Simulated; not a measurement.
# Ge4N4O2, a composed functional: a self-consistent calculation at fixed positions

Program: an electronic-structure code (development build), plane waves with its own PAW datasets. The cell matches entry 1001315 of the Crystallography Open Database, at 1.035 times its volume per atom.

## Input

Lengths are in Å, energies in eV and positions fractional. Keys for the starting density, mixing and convergence are left out.

```yaml
crystal:
  lattice:
    - [4.68080186, 2.88263343, 0.0]
    - [4.68080186, -2.88263343, 0.0]
    - [0.0, 0.0, -5.13198786]
  atoms:
    - { symbol: Ge, position: [0.314, 0.02, 0.624] }
    - { symbol: Ge, position: [0.686, 0.98, 0.124] }
    - { symbol: Ge, position: [0.98, 0.686, 0.624] }
    - { symbol: Ge, position: [0.02, 0.314, 0.124] }
    - { symbol: "N", position: [0.337, 0.051, 0.283] }
    - { symbol: "N", position: [0.663, 0.949, 0.783] }
    - { symbol: "N", position: [0.949, 0.663, 0.283] }
    - { symbol: "N", position: [0.051, 0.337, 0.783] }
    - { symbol: O, position: [0.279, 0.721, 0.77] }
    - { symbol: O, position: [0.721, 0.279, 0.27] }
kpoints:
  mp_grid: { grid: [4, 4, 4], shift: [0.0, 0.0, 0.5] }
magnetization:
  spin_polarized: false
scf:
  occupations: { method: fermi_dirac }
  lower_state_search: "off"
hamiltonian:
  pseudopotentials: { kind: paw }
  xc:
    exchange: { pbe: { weight: 1.0, kappa: 1.19, mu: 0.1745 } }
    correlation: pbesol
total_charge: -2
basis:
  ecutwfc: 420
```

## Result

- Free energy: -19769.3202 eV per cell, -1976.9320 eV per atom (its zero depends on the PAW datasets)
- Energy extrapolated to zero smearing: -19769.2568 eV per cell
- Valence electrons: 90
- k-points at the start of the run: 14
- Spin: not polarised

Electrons near each atom are the smooth valence density's integral over a sphere (radii in Å: Ge 1.40, N 1.02, O 0.95). The spheres may overlap, only waves up to 11 Å⁻¹ are summed, and the values aren't ionic charges.

| Atom | Electrons |
|---|---|
| Ge 1 | 14.31 |
| Ge 2 | 14.31 |
| Ge 3 | 14.31 |
| Ge 4 | 14.31 |
| N 5 | 5.16 |
| N 6 | 5.16 |
| N 7 | 5.16 |
| N 8 | 5.16 |
| O 9 | 5.71 |
| O 10 | 5.71 |

Long-wave Fourier components of the smooth valence density, as its integral over the cell times exp(-iG·r), in electrons:

| h k l | d, Å | Re | Im |
|---|---|---|---|
| 0 1 0 | 4.909 | 15.9 | 0.00 |
| 1 0 0 | 4.909 | 15.9 | 0.00 |
| 1 1 0 | 4.681 | -25.6 | 0.00 |
| 0 1 1 | 3.547 | -17.0 | -11.3 |
| 0 1 -1 | 3.547 | 17.0 | -11.3 |
| 1 0 1 | 3.547 | 17.0 | 11.3 |
| 1 0 -1 | 3.547 | -17.0 | 11.3 |
| 1 -1 0 | 2.883 | -21.5 | 0.00 |
| 1 2 0 | 2.744 | -30.5 | 0.00 |
| 2 1 0 | 2.744 | -30.5 | 0.00 |
| 0 0 2 | 2.566 | -18.6 | -28.1 |
| 1 -1 1 | 2.513 | 9.21 | 26.4 |
| 1 -1 -1 | 2.513 | -9.21 | 26.4 |
| 0 2 0 | 2.454 | -0.62 | 0.00 |

This state isn't known to be the ground state.
